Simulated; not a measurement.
# H8Cr4, r2SCAN: a self-consistent calculation at fixed positions

Program: an electronic-structure code (development build), plane waves with its own PAW datasets. The cell is a slab in vacuum. It was generated, and needn't be a real material.

## Input

Lengths are in Å, energies in eV and positions fractional. Keys for the starting density, mixing and convergence are left out.

```yaml
crystal:
  lattice:
    - [2.737385, 0.0, 0.0]
    - [-1.493738, -2.492998, 0.0]
    - [0.0, 0.0, 24.777119]
  atoms:
    - { symbol: H, position: [0.555585, 0.539179, 0.074754] }
    - { symbol: H, position: [0.098563, 0.907055, 0.155732] }
    - { symbol: H, position: [0.725559, 0.179093, 0.25431] }
    - { symbol: H, position: [0.339471, 0.464062, 0.335157] }
    - { symbol: H, position: [0.139614, 0.788789, 0.024273] }
    - { symbol: H, position: [0.677141, 0.169016, 0.112565] }
    - { symbol: H, position: [0.467973, 0.539439, 0.201033] }
    - { symbol: H, position: [0.007118, 0.754075, 0.29519] }
    - { symbol: Cr, position: [0.806622, 0.138918, 0.041795] }
    - { symbol: Cr, position: [0.41169, 0.484548, 0.132895] }
    - { symbol: Cr, position: [0.038949, 0.861198, 0.225571] }
    - { symbol: Cr, position: [0.650776, 0.200324, 0.311284] }
kpoints:
  mp_grid: { grid: [8, 7, 1], shift: [0.0, 0.0, 0.0] }
magnetization:
  spin_polarized: false
scf:
  occupations: { method: fermi_dirac }
  lower_state_search: "off"
hamiltonian:
  pseudopotentials: { kind: paw }
  xc: r2scan
basis:
  ecutwfc: 500
```

## Result

- Free energy: -13652.7420 eV per cell, -1137.7285 eV per atom (its zero depends on the PAW datasets)
- Energy extrapolated to zero smearing: -13652.6139 eV per cell
- Valence electrons: 64
- k-points at the start of the run: 29
- Spin: not polarised

Electrons near each atom are the smooth valence density's integral over a sphere (radii in Å: H 0.66, Cr 1.40). The spheres may overlap, only waves up to 11 Å⁻¹ are summed, and the values aren't ionic charges.

| Atom | Electrons |
|---|---|
| H 1 | 0.86 |
| H 2 | 0.85 |
| H 3 | 0.91 |
| H 4 | 0.80 |
| H 5 | 0.81 |
| H 6 | 0.85 |
| H 7 | 0.88 |
| H 8 | 0.92 |
| Cr 9 | 13.94 |
| Cr 10 | 14.66 |
| Cr 11 | 14.35 |
| Cr 12 | 14.58 |

Long-wave Fourier components of the smooth valence density, as the integral over the cell of the density times exp(-iG·r), in electrons:

| h k l | d, Å | Re | Im |
|---|---|---|---|
| 0 0 1 | 24.777 | 22.3 | -46.3 |
| 0 0 2 | 12.389 | -14.1 | -17.1 |
| 0 0 3 | 8.259 | 5.43 | -0.28 |
| 0 0 4 | 6.194 | 4.64 | -15.6 |
| 0 0 5 | 4.955 | -7.12 | -6.01 |
| 0 0 6 | 4.130 | 4.34 | -0.81 |
| 0 0 7 | 3.540 | 2.26 | -10.8 |
| 0 0 8 | 3.097 | -2.78 | -3.78 |
| 0 0 9 | 2.753 | 8.34 | -7.81 |
| 0 1 0 | 2.493 | 4.23 | -7.90 |
| 0 1 1 | 2.481 | -3.43 | -4.59 |
| 0 1 -1 | 2.481 | 2.75 | 0.17 |
| 0 0 10 | 2.478 | -4.92 | -25.0 |
| 1 -1 0 | 2.450 | -0.49 | -0.07 |

This state isn't known to be the ground state. Spin polarisation was switched off, and a magnetic state may lie much lower.
